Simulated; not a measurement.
# YTl, PBE: a self-consistent calculation at fixed positions

Program: an electronic-structure code (development build), plane waves with its own PAW datasets. The cell is a known structure type with other elements put in, then strained and with its atoms displaced. It was generated, and needn't be a real material.

## Input

Lengths are in Å, energies in eV and positions fractional. Keys for the starting density, mixing and convergence are left out.

```yaml
crystal:
  lattice:
    - [-0.084772, 3.017987, 3.049889]
    - [3.108565, -0.106639, 3.071756]
    - [3.082189, 3.013479, -0.080264]
  atoms:
    - { symbol: "Y", position: [0.037945, 0.995252, 0.019343] }
    - { symbol: Tl, position: [0.514138, 0.457432, 0.521008] }
kpoints:
  mp_grid: { grid: [5, 5, 5], shift: [0.5, 0.0, 0.5] }
magnetization:
  spin_polarized: false
scf:
  occupations: { method: fermi_dirac }
  lower_state_search: "off"
hamiltonian:
  pseudopotentials: { kind: paw }
  xc: pbe
basis:
  ecutwfc: 420
```

## Result

- Free energy: -15292.9807 eV per cell, -7646.4904 eV per atom (its zero depends on the PAW datasets)
- Energy extrapolated to zero smearing: -15292.9349 eV per cell
- Valence electrons: 24
- k-points at the start of the run: 63
- Spin: not polarised

Electrons near each atom are the smooth valence density's integral over a sphere (radii in Å: Y 1.40, Tl 1.40). The spheres may overlap, only waves up to 11 Å⁻¹ are summed, and the values aren't ionic charges.

| Atom | Electrons |
|---|---|
| Y 1 | 8.84 |
| Tl 2 | 11.47 |

Long-wave Fourier components of the smooth valence density, as its integral over the cell times exp(-iG·r), in electrons:

| h k l | d, Å | Re | Im |
|---|---|---|---|
| 0 1 0 | 3.642 | -1.66 | -2.01 |
| 1 0 0 | 3.606 | -2.10 | -0.76 |
| 0 0 1 | 3.600 | -1.93 | 0.32 |
| 1 1 1 | 3.477 | -2.26 | -2.35 |
| 0 1 1 | 3.136 | 12.5 | 0.49 |
| 1 1 0 | 3.099 | 12.2 | 0.18 |
| 1 0 1 | 3.066 | 11.8 | -3.39 |
| 1 -1 0 | 2.233 | 7.67 | -2.52 |
| 1 0 -1 | 2.226 | 8.02 | -0.21 |
| 0 1 -1 | 2.217 | 7.59 | 2.28 |
| 1 2 1 | 2.183 | 7.44 | 0.36 |
| 1 1 2 | 2.154 | 7.29 | -1.82 |
| 2 1 1 | 2.144 | 7.05 | -1.95 |
| 1 -1 -1 | 1.909 | -0.72 | 0.34 |

This state isn't known to be the ground state.
